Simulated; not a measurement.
# Tb2O4, PBE +U: a self-consistent calculation at fixed positions

Program: an electronic-structure code (development build), plane waves with its own PAW datasets. The cell is a known structure type with other elements put in, at an estimated volume. It was generated, and needn't be a real material.

## Input

Lengths are in Å, energies in eV and positions fractional. Keys for the starting density, mixing and convergence are left out.

```yaml
crystal:
  lattice:
    - [2.56892916, 2.56892916, 0.0]
    - [-2.56892916, 2.56892916, 0.0]
    - [0.0, 0.0, 5.13785833]
  atoms:
    - { symbol: Tb, position: [0.0, 0.0, 0.0], spin: 7.0 }
    - { symbol: Tb, position: [0.5, 0.5, 0.5], spin: -7.0 }
    - { symbol: O, position: [0.5, 0.0, 0.25] }
    - { symbol: O, position: [0.0, 0.5, 0.75] }
    - { symbol: O, position: [0.5, 0.0, 0.75] }
    - { symbol: O, position: [0.0, 0.5, 0.25] }
kpoints:
  mp_grid: { grid: [5, 5, 4], shift: [0.5, 0.5, 0.5] }
magnetization:
  spin_polarized: true
scf:
  occupations: { method: fermi_dirac }
hamiltonian:
  pseudopotentials: { kind: paw }
  xc: pbe
  hubbard:
    projectors: all-electron-ortho-atomic
    sites: [{ species: Tb, l: f, u_eff: 3.41 }]
basis:
  ecutwfc: 420
```

## Result

- Free energy: -22162.9197 eV per cell, -3693.8199 eV per atom (its zero depends on the PAW datasets)
- Energy extrapolated to zero smearing: -22162.9131 eV per cell
- Valence electrons: 62
- k-points at the start of the run: 12
- Spin: collinear
- Total spin moment of the cell: about 0.0 μB

Electrons near each atom are the smooth valence density's integral over a sphere (radii in Å: Tb 1.40, O 0.95). The spheres may overlap, only waves up to 11 Å⁻¹ are summed, and the values aren't ionic charges. The spin moments are the program's own, from other spheres that don't overlap.

| Atom | Electrons | Spin moment, μB |
|---|---|---|
| Tb 1 | 17.05 | 6.37 |
| Tb 2 | 17.05 | -6.37 |
| O 3 | 5.77 | 0.00 |
| O 4 | 5.77 | 0.00 |
| O 5 | 5.77 | 0.00 |
| O 6 | 5.77 | 0.00 |

Long-wave Fourier components of the smooth valence density, as its integral over the cell times exp(-iG·r), in electrons:

| h k l | d, Å | Re | Im |
|---|---|---|---|
| 0 1 1 | 2.966 | 22.6 | 0.00 |
| 0 1 -1 | 2.966 | 22.6 | 0.00 |
| 1 0 1 | 2.966 | 22.6 | 0.00 |
| 1 0 -1 | 2.966 | 22.6 | 0.00 |
| 0 0 2 | 2.569 | 3.65 | 0.00 |
| 1 1 0 | 2.569 | 3.66 | 0.00 |
| 1 -1 0 | 2.569 | 3.66 | 0.00 |
| 1 1 2 | 1.817 | 23.4 | 0.00 |
| 1 1 -2 | 1.817 | 23.4 | 0.00 |
| 1 -1 2 | 1.817 | 23.4 | 0.00 |
| 1 -1 -2 | 1.817 | 23.4 | 0.00 |
| 0 2 0 | 1.817 | 23.4 | 0.00 |
| 2 0 0 | 1.817 | 23.4 | 0.00 |
| 0 1 3 | 1.549 | 9.57 | 0.00 |

This state isn't known to be the ground state. An open f shell has many self-consistent states, and a run often ends in a higher one.
